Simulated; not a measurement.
# V2Ti2O6, a composed functional: a self-consistent calculation at fixed positions

Program: an electronic-structure code (development build), plane waves with its own PAW datasets. The cell is a known structure type with other elements put in, at an estimated volume. It was generated, and needn't be a real material.

## Input

Lengths are in Å, energies in eV and positions fractional. Keys for the starting density, mixing and convergence are left out.

```yaml
crystal:
  lattice:
    - [5.23203566, 0.0, 0.0]
    - [-2.61601783, 4.53107923, 0.0]
    - [-2.61601783, 1.51035941, 4.82990386]
  atoms:
    - { symbol: V, position: [0.35542, 0.64458, 0.06626] }
    - { symbol: V, position: [0.64458, 0.35542, 0.93374] }
    - { symbol: Ti, position: [0.14645, 0.85355, 0.43935] }
    - { symbol: Ti, position: [0.85355, 0.14645, 0.56065] }
    - { symbol: O, position: [0.5623, 0.7786, 0.73455] }
    - { symbol: O, position: [0.2214, 0.04915, 0.73455] }
    - { symbol: O, position: [0.95085, 0.4377, 0.73455] }
    - { symbol: O, position: [0.4377, 0.2214, 0.26545] }
    - { symbol: O, position: [0.7786, 0.95085, 0.26545] }
    - { symbol: O, position: [0.04915, 0.5623, 0.26545] }
kpoints:
  mp_grid: { grid: [4, 4, 4], shift: [0.0, 0.0, 0.0] }
magnetization:
  spin_polarized: false
scf:
  occupations: { method: cold, width: 0.0187 }
  lower_state_search: "off"
hamiltonian:
  pseudopotentials: { kind: paw }
  xc: { exchange: r2scan, correlation: pbesol }
basis:
  ecutwfc: 500
```

## Result

- Free energy: -14287.5764 eV per cell, -1428.7576 eV per atom (its zero depends on the PAW datasets)
- Energy extrapolated to zero smearing: -14287.5763 eV per cell
- Valence electrons: 86
- k-points at the start of the run: 14
- Spin: not polarised

Electrons near each atom are the smooth valence density's integral over a sphere (radii in Å: V 1.40, Ti 1.40, O 0.95). The spheres may overlap, only waves up to 11 Å⁻¹ are summed, and the values aren't ionic charges.

| Atom | Electrons |
|---|---|
| V 1 | 11.96 |
| V 2 | 11.96 |
| Ti 3 | 11.58 |
| Ti 4 | 11.58 |
| O 5 | 5.76 |
| O 6 | 5.76 |
| O 7 | 5.76 |
| O 8 | 5.76 |
| O 9 | 5.76 |
| O 10 | 5.76 |

Long-wave Fourier components of the smooth valence density, as its integral over the cell times exp(-iG·r), in electrons:

| h k l | d, Å | Re | Im |
|---|---|---|---|
| 0 0 1 | 4.830 | -1.33 | 0.00 |
| 0 1 0 | 4.325 | 0.63 | 0.00 |
| 1 0 0 | 4.325 | 0.63 | 0.00 |
| 1 -1 -1 | 4.325 | 0.63 | 0.00 |
| 0 1 1 | 3.842 | -12.4 | 0.00 |
| 1 0 -1 | 3.842 | -12.4 | 0.00 |
| 1 -1 0 | 3.842 | -12.4 | 0.00 |
| 0 1 -1 | 2.829 | -23.3 | 0.00 |
| 1 0 1 | 2.829 | -23.3 | 0.00 |
| 1 -1 -2 | 2.829 | -23.3 | 0.00 |
| 1 1 0 | 2.616 | 15.9 | 0.00 |
| 1 -2 -1 | 2.616 | 15.9 | 0.00 |
| 2 -1 -1 | 2.616 | 15.9 | 0.00 |
| 0 1 2 | 2.441 | -0.10 | 0.00 |

This state isn't known to be the ground state.
